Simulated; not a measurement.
# NBiSr3, PBE: a self-consistent calculation at fixed positions

Program: an electronic-structure code (development build), plane waves with its own PAW datasets. The cell is a known structure type with other elements put in, then strained and with its atoms displaced. It was generated, and needn't be a real material.

## Input

Lengths are in Å, energies in eV and positions fractional. Keys for the starting density, mixing and convergence are left out.

```yaml
crystal:
  lattice:
    - [5.110586, -0.060186, 0.124766]
    - [-0.060186, 4.919304, 0.073921]
    - [0.124766, 0.073921, 5.093998]
  atoms:
    - { symbol: "N", position: [0.498113, 0.499185, 0.541788] }
    - { symbol: Bi, position: [0.022185, 0.02229, 0.01514] }
    - { symbol: Sr, position: [0.010925, 0.499141, 0.504579] }
    - { symbol: Sr, position: [0.497524, 0.041228, 0.494161] }
    - { symbol: Sr, position: [0.4735, 0.486631, 0.987796] }
kpoints:
  mp_grid: { grid: [4, 4, 4], shift: [0.0, 0.0, 0.5] }
magnetization:
  spin_polarized: false
scf:
  occupations: { method: fermi_dirac }
  lower_state_search: "off"
hamiltonian:
  pseudopotentials: { kind: paw }
  xc: pbe
basis:
  ecutwfc: 420
```

## Result

- Free energy: -23416.6584 eV per cell, -4683.3317 eV per atom (its zero depends on the PAW datasets)
- Energy extrapolated to zero smearing: -23416.6572 eV per cell
- Valence electrons: 50
- k-points at the start of the run: 32
- Spin: not polarised

Electrons near each atom are the smooth valence density's integral over a sphere (radii in Å: N 1.02, Bi 1.40, Sr 1.40). The spheres may overlap, only waves up to 11 Å⁻¹ are summed, and the values aren't ionic charges.

| Atom | Electrons |
|---|---|
| N 1 | 4.82 |
| Bi 2 | 13.04 |
| Sr 3 | 8.16 |
| Sr 4 | 8.24 |
| Sr 5 | 8.25 |

Long-wave Fourier components of the smooth valence density, as its integral over the cell times exp(-iG·r), in electrons:

| h k l | d, Å | Re | Im |
|---|---|---|---|
| 1 0 0 | 5.105 | -0.15 | -3.54 |
| 0 0 1 | 5.088 | 0.01 | 0.59 |
| 0 1 0 | 4.917 | -0.45 | -4.12 |
| 1 0 1 | 3.696 | 8.02 | -3.84 |
| 0 1 1 | 3.591 | 7.81 | -3.07 |
| 1 -1 0 | 3.587 | 8.26 | -0.60 |
| 1 0 -1 | 3.518 | 7.76 | 0.30 |
| 1 1 0 | 3.498 | 7.49 | 0.52 |
| 0 1 -1 | 3.483 | 7.88 | 2.38 |
| 1 1 1 | 2.960 | 17.2 | -1.88 |
| 1 -1 1 | 2.949 | 17.7 | 1.81 |
| 1 -1 -1 | 2.914 | 17.6 | 0.69 |
| 1 1 -1 | 2.810 | 16.6 | -2.86 |
| 2 0 0 | 2.552 | 20.2 | -0.83 |

This state isn't known to be the ground state.
